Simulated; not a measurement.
# Cu4EuYb, PBE: a self-consistent calculation at fixed positions

Program: an electronic-structure code (development build), plane waves with its own PAW datasets. The cell is a crystal's, with a point defect. It was generated, and needn't be a real material.

## Input

Lengths are in Å, energies in eV and positions fractional. Keys for the starting density, mixing and convergence are left out.

```yaml
crystal:
  lattice:
    - [-2.303404, 3.674349, 3.935691]
    - [4.574915, -0.013092, -0.0063]
    - [2.282355, 3.652424, -3.927441]
  atoms:
    - { symbol: Cu, position: [0.18363, 0.130943, 0.879514], spin: 1.0 }
    - { symbol: Cu, position: [0.612916, 0.196211, 0.249201], spin: 1.0 }
    - { symbol: Cu, position: [0.758809, 0.837962, 0.114956], spin: 1.0 }
    - { symbol: Cu, position: [0.391875, 0.856982, 0.696284], spin: 1.0 }
    - { symbol: Eu, position: [0.794741, 0.527995, 0.76246], spin: 7.0 }
    - { symbol: Yb, position: [0.210841, 0.484522, 0.268874], spin: 1.0 }
kpoints:
  mp_grid: { grid: [4, 5, 4], shift: [0.5, 0.5, 0.0] }
magnetization:
  spin_polarized: true
scf:
  occupations: { method: cold, width: 0.2015 }
hamiltonian:
  pseudopotentials: { kind: paw }
  xc: pbe
basis:
  ecutwfc: 420
```

## Result

- Free energy: -49062.2930 eV per cell, -8177.0488 eV per atom (its zero depends on the PAW datasets)
- Energy extrapolated to zero smearing: -49062.3856 eV per cell
- Valence electrons: 117
- k-points at the start of the run: 40
- Spin: collinear
- Total spin moment of the cell: about 7.4 μB

Electrons near each atom are the smooth valence density's integral over a sphere (radii in Å: Cu 1.40, Eu 1.40, Yb 1.40). The spheres may overlap, only waves up to 11 Å⁻¹ are summed, and the values aren't ionic charges. The spin moments are the program's own, from other spheres that don't overlap.

| Atom | Electrons | Spin moment, μB |
|---|---|---|
| Cu 1 | 18.31 | 0.00 |
| Cu 2 | 18.40 | 0.00 |
| Cu 3 | 18.40 | 0.00 |
| Cu 4 | 18.27 | 0.00 |
| Eu 5 | 14.81 | 6.67 |
| Yb 6 | 21.94 | 0.35 |

Long-wave Fourier components of the smooth valence density, as its integral over the cell times exp(-iG·r), in electrons:

| h k l | d, Å | Re | Im |
|---|---|---|---|
| 1 0 0 | 5.364 | -9.79 | -5.05 |
| 0 0 1 | 5.352 | 18.6 | -7.44 |
| 1 -1 -1 | 3.958 | -0.38 | -4.12 |
| 0 1 0 | 3.949 | 4.55 | -0.44 |
| 1 0 -1 | 3.928 | -2.23 | 4.80 |
| 1 -1 0 | 3.890 | -4.30 | 4.68 |
| 0 1 1 | 3.870 | -1.46 | 10.8 |
| 1 0 1 | 3.663 | 20.6 | 10.6 |
| 2 -1 -1 | 2.769 | -27.5 | -0.56 |
| 0 1 -1 | 2.759 | 22.4 | -13.8 |
| 1 -1 -2 | 2.759 | 17.5 | -9.97 |
| 1 1 0 | 2.756 | -20.9 | 0.80 |
| 2 -1 0 | 2.697 | 43.6 | 4.87 |
| 1 -1 1 | 2.691 | 44.6 | -0.30 |

This state isn't known to be the ground state.
